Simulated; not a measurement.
# Ba2H2Cl2, PBE: a self-consistent calculation at fixed positions

Program: an electronic-structure code (development build), plane waves with its own PAW datasets. The cell is a known structure type with other elements put in, at an estimated volume. It was generated, and needn't be a real material.

## Input

Lengths are in Å, energies in eV and positions fractional. Keys for the starting density, mixing and convergence are left out.

```yaml
crystal:
  lattice:
    - [4.485335, 0.0, 0.0]
    - [0.0, 4.485335, 0.0]
    - [0.0, 0.0, 7.308644]
  atoms:
    - { symbol: Ba, position: [0.0, 0.5, 0.19] }
    - { symbol: Ba, position: [0.5, 0.0, 0.81] }
    - { symbol: H, position: [0.0, 0.0, 0.0] }
    - { symbol: H, position: [0.5, 0.5, 0.0] }
    - { symbol: Cl, position: [0.0, 0.5, 0.68] }
    - { symbol: Cl, position: [0.5, 0.0, 0.32] }
kpoints:
  mp_grid: { grid: [4, 4, 3], shift: [0.5, 0.5, 0.0] }
magnetization:
  spin_polarized: false
scf:
  occupations: { method: fermi_dirac }
  lower_state_search: "off"
hamiltonian:
  pseudopotentials: { kind: paw }
  xc: pbe
basis:
  ecutwfc: 420
```

## Result

- Free energy: -14099.3353 eV per cell, -2349.8892 eV per atom (its zero depends on the PAW datasets)
- Energy extrapolated to zero smearing: -14099.3353 eV per cell
- Valence electrons: 36
- k-points at the start of the run: 6
- Spin: not polarised

Electrons near each atom are the smooth valence density's integral over a sphere (radii in Å: Ba 1.40, H 0.66, Cl 1.28). The spheres may overlap, only waves up to 11 Å⁻¹ are summed, and the values aren't ionic charges.

| Atom | Electrons |
|---|---|
| Ba 1 | 7.33 |
| Ba 2 | 7.33 |
| H 3 | 0.65 |
| H 4 | 0.65 |
| Cl 5 | 6.21 |
| Cl 6 | 6.21 |

Long-wave Fourier components of the smooth valence density, as its integral over the cell times exp(-iG·r), in electrons:

| h k l | d, Å | Re | Im |
|---|---|---|---|
| 0 0 1 | 7.309 | 2.62 | 0.00 |
| 0 1 1 | 3.823 | 0.00 | 0.68 |
| 0 1 -1 | 3.823 | 0.00 | -0.68 |
| 1 0 1 | 3.823 | 0.00 | -0.68 |
| 1 0 -1 | 3.823 | 0.00 | 0.68 |
| 0 0 2 | 3.654 | -10.6 | 0.00 |
| 1 1 0 | 3.172 | -13.5 | 0.00 |
| 1 -1 0 | 3.172 | -13.5 | 0.00 |
| 1 1 1 | 2.909 | 2.15 | 0.00 |
| 1 1 -1 | 2.909 | 2.15 | 0.00 |
| 1 -1 1 | 2.909 | 2.15 | 0.00 |
| 1 -1 -1 | 2.909 | 2.15 | 0.00 |
| 0 1 2 | 2.833 | 0.00 | 9.21 |
| 0 1 -2 | 2.833 | 0.00 | -9.21 |

This state isn't known to be the ground state.
